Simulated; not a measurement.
# K2Cl2F8, PBE: a self-consistent calculation at fixed positions

Program: an electronic-structure code (development build), plane waves with its own PAW datasets. The cell is a known structure type with other elements put in, at an estimated volume. It was generated, and needn't be a real material.

## Input

Lengths are in Å, energies in eV and positions fractional. Keys for the starting density, mixing and convergence are left out.

```yaml
crystal:
  lattice:
    - [0.0, 5.999764, 0.0]
    - [5.999764, 0.0, 0.0]
    - [2.999882, 2.999882, -5.394832]
  atoms:
    - { symbol: K, position: [0.0, 0.0, 0.0] }
    - { symbol: K, position: [0.5, 0.5, 0.0] }
    - { symbol: Cl, position: [0.75, 0.25, 0.5] }
    - { symbol: Cl, position: [0.25, 0.75, 0.5] }
    - { symbol: F, position: [0.808, 0.308, 0.706] }
    - { symbol: F, position: [0.308, 0.486, 0.706] }
    - { symbol: F, position: [0.486, 0.986, 0.706] }
    - { symbol: F, position: [0.986, 0.808, 0.706] }
    - { symbol: F, position: [0.692, 0.514, 0.294] }
    - { symbol: F, position: [0.192, 0.692, 0.294] }
    - { symbol: F, position: [0.014, 0.192, 0.294] }
    - { symbol: F, position: [0.514, 0.014, 0.294] }
kpoints:
  mp_grid: { grid: [4, 4, 4], shift: [0.0, 0.0, 0.5] }
magnetization:
  spin_polarized: false
scf:
  occupations: { method: fermi_dirac, width: 0.1127 }
  lower_state_search: "off"
hamiltonian:
  pseudopotentials: { kind: paw }
  xc: pbe
basis:
  ecutwfc: 420
```

## Result

- Free energy: -11686.8487 eV per cell, -973.9041 eV per atom (its zero depends on the PAW datasets)
- Energy extrapolated to zero smearing: -11686.5736 eV per cell
- Valence electrons: 88
- k-points at the start of the run: 11
- Spin: not polarised

Electrons near each atom are the smooth valence density's integral over a sphere (radii in Å: K 1.40, Cl 1.28, F 0.96). The spheres may overlap, only waves up to 11 Å⁻¹ are summed, and the values aren't ionic charges.

| Atom | Electrons |
|---|---|
| K 1 | 7.84 |
| K 2 | 7.84 |
| Cl 3 | 6.93 |
| Cl 4 | 6.93 |
| F 5 | 6.69 |
| F 6 | 6.69 |
| F 7 | 6.69 |
| F 8 | 6.69 |
| F 9 | 6.69 |
| F 10 | 6.69 |
| F 11 | 6.69 |
| F 12 | 6.69 |

Long-wave Fourier components of the smooth valence density, as its integral over the cell times exp(-iG·r), in electrons:

| h k l | d, Å | Re | Im |
|---|---|---|---|
| 0 0 1 | 5.395 | -10.5 | 0.00 |
| 1 1 1 | 4.242 | -10.2 | 0.00 |
| 1 -1 0 | 4.242 | -10.2 | 0.00 |
| 1 1 0 | 3.335 | 21.8 | 0.00 |
| 1 1 2 | 3.335 | 21.8 | 0.00 |
| 1 -1 1 | 3.335 | 21.8 | 0.00 |
| 1 -1 -1 | 3.335 | 21.8 | 0.00 |
| 0 2 1 | 3.000 | -2.60 | 0.00 |
| 2 0 1 | 3.000 | -2.60 | 0.00 |
| 0 0 2 | 2.697 | -20.0 | 0.00 |
| 0 2 0 | 2.622 | 8.55 | 0.00 |
| 0 2 2 | 2.622 | 8.55 | 0.00 |
| 2 0 0 | 2.622 | 8.55 | 0.00 |
| 2 0 2 | 2.622 | 8.55 | 0.00 |

This state isn't known to be the ground state.
